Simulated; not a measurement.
# BrBi2O4Yb, r2SCAN +U: a self-consistent calculation at fixed positions

Program: an electronic-structure code (development build), plane waves with its own PAW datasets. The cell matches entry 1526529 of the Crystallography Open Database, at 1.050 times its volume per atom.

## Input

Lengths are in Å, energies in eV and positions fractional. Keys for the starting density, mixing and convergence are left out.

```yaml
crystal:
  lattice:
    - [3.911836, 0.0, 0.0]
    - [0.0, 3.911836, 0.0]
    - [0.0, 0.0, 9.279292]
  atoms:
    - { symbol: Br, position: [0.0, 0.0, 0.5] }
    - { symbol: Bi, position: [0.5, 0.5, 0.7293] }
    - { symbol: Bi, position: [0.5, 0.5, 0.2707] }
    - { symbol: O, position: [0.5, 0.0, 0.851] }
    - { symbol: O, position: [0.0, 0.5, 0.851] }
    - { symbol: O, position: [0.5, 0.0, 0.149] }
    - { symbol: O, position: [0.0, 0.5, 0.149] }
    - { symbol: Yb, position: [0.0, 0.0, 0.0] }
kpoints:
  mp_grid: { grid: [5, 5, 2], shift: [0.0, 0.0, 0.5] }
magnetization:
  spin_polarized: true
scf:
  occupations: { method: fermi_dirac }
hamiltonian:
  pseudopotentials: { kind: paw }
  xc: r2scan
  hubbard:
    projectors: all-electron-ortho-atomic
    sites:
      - { species: Yb, l: f, u_eff: 4.45 }
      - { species: O, l: p, u_eff: 0.0 }
    v: [{ species: [Yb, O], l: [f, p], v: 1.38, r_cut: 2.874 }]
total_charge: 1
basis:
  ecutwfc: 500
```

## Result

- Free energy: -43709.2299 eV per cell, -5463.6537 eV per atom (its zero depends on the PAW datasets)
- Energy extrapolated to zero smearing: -43709.1799 eV per cell
- Valence electrons: 84
- k-points at the start of the run: 6
- Spin: collinear
- Total spin moment of the cell: about 0.9 μB

Electrons near each atom are the smooth valence density's integral over a sphere (radii in Å: Br 1.40, Bi 1.40, O 0.95, Yb 1.40). The spheres may overlap, only waves up to 11 Å⁻¹ are summed, and the values aren't ionic charges. The spin moments are the program's own, from other spheres that don't overlap.

| Atom | Electrons | Spin moment, μB |
|---|---|---|
| Br 1 | 5.96 | 0.00 |
| Bi 2 | 12.55 | 0.00 |
| Bi 3 | 12.55 | 0.00 |
| O 4 | 5.65 | -0.01 |
| O 5 | 5.65 | -0.01 |
| O 6 | 5.65 | -0.01 |
| O 7 | 5.65 | -0.01 |
| Yb 8 | 21.77 | 0.96 |

Long-wave Fourier components of the smooth valence density, as its integral over the cell times exp(-iG·r), in electrons:

| h k l | d, Å | Re | Im |
|---|---|---|---|
| 0 0 1 | 9.279 | 26.6 | 0.00 |
| 0 0 2 | 4.640 | -2.86 | 0.00 |
| 0 1 0 | 3.912 | 3.26 | 0.00 |
| 1 0 0 | 3.912 | 3.26 | 0.00 |
| 0 1 1 | 3.605 | 16.6 | 0.00 |
| 0 1 -1 | 3.605 | 16.6 | 0.00 |
| 1 0 1 | 3.605 | 16.6 | 0.00 |
| 1 0 -1 | 3.605 | 16.6 | 0.00 |
| 0 0 3 | 3.093 | 2.30 | 0.00 |
| 0 1 2 | 2.991 | 34.1 | 0.00 |
| 0 1 -2 | 2.991 | 34.1 | 0.00 |
| 1 0 2 | 2.991 | 34.1 | 0.00 |
| 1 0 -2 | 2.991 | 34.1 | 0.00 |
| 1 1 0 | 2.766 | 15.1 | 0.00 |

This state isn't known to be the ground state.
